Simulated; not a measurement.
# Cd3Ge3, PBE with spin-orbit coupling: a self-consistent calculation at fixed positions

Program: an electronic-structure code (development build), plane waves with its own PAW datasets. The cell is a known structure type with other elements put in, then strained and with its atoms displaced. It was generated, and needn't be a real material.

## Input

Lengths are in Å, energies in eV and positions fractional. Keys for the starting density, mixing and convergence are left out.

```yaml
crystal:
  lattice:
    - [3.953732, -0.111292, -0.098332]
    - [-2.073247, 3.54071, 0.093085]
    - [-0.225275, 0.116181, 9.077662]
  atoms:
    - { symbol: Cd, position: [0.715178, 0.055562, 0.657411] }
    - { symbol: Cd, position: [0.021445, 0.741465, 0.334388] }
    - { symbol: Cd, position: [0.283337, 0.314781, 0.014892] }
    - { symbol: Ge, position: [0.529851, 0.050813, 0.172348] }
    - { symbol: Ge, position: [0.056996, 0.508199, 0.826942] }
    - { symbol: Ge, position: [0.496327, 0.49823, 0.492266] }
kpoints:
  mp_grid: { grid: [5, 5, 2], shift: [0.0, 0.5, 0.5] }
magnetization:
  noncollinear: true
  spin_orbit: true
scf:
  occupations: { method: fermi_dirac, width: 0.0592 }
hamiltonian:
  pseudopotentials: { kind: paw_fr }
  xc: pbe
basis:
  ecutwfc: 420
```

## Result

- Free energy: -37650.7691 eV per cell, -6275.1282 eV per atom (its zero depends on the PAW datasets)
- Energy extrapolated to zero smearing: -37650.7483 eV per cell
- Valence electrons: 102
- k-points at the start of the run: 25
- Spin: spinor wavefunctions, with every site's spin moment under 0.01 μB

Electrons near each atom are the smooth valence density's integral over a sphere (radii in Å: Cd 1.40, Ge 1.40). The spheres may overlap, only waves up to 11 Å⁻¹ are summed, and the values aren't ionic charges.

| Atom | Electrons |
|---|---|
| Cd 1 | 19.04 |
| Cd 2 | 19.06 |
| Cd 3 | 19.16 |
| Ge 4 | 13.21 |
| Ge 5 | 13.23 |
| Ge 6 | 13.02 |

Long-wave Fourier components of the smooth valence density, as its integral over the cell times exp(-iG·r), in electrons:

| h k l | d, Å | Re | Im |
|---|---|---|---|
| 0 0 1 | 9.067 | -2.00 | -2.91 |
| 0 0 2 | 4.534 | 0.05 | -2.76 |
| 1 -1 0 | 3.516 | -6.15 | 2.75 |
| 0 1 0 | 3.480 | -3.74 | -6.72 |
| 1 0 0 | 3.354 | -2.57 | -3.88 |
| 1 -1 -1 | 3.341 | 26.1 | 9.60 |
| 0 1 1 | 3.275 | 9.20 | -23.3 |
| 0 1 -1 | 3.224 | -14.3 | -13.8 |
| 1 -1 1 | 3.219 | -25.3 | -1.61 |
| 1 0 -1 | 3.177 | 11.0 | -23.9 |
| 1 0 1 | 3.116 | -7.94 | -17.2 |
| 0 0 3 | 3.022 | 10.9 | -3.20 |
| 1 -1 -2 | 2.856 | 17.8 | 0.41 |
| 0 1 2 | 2.792 | -38.4 | -41.1 |

This state isn't known to be the ground state.
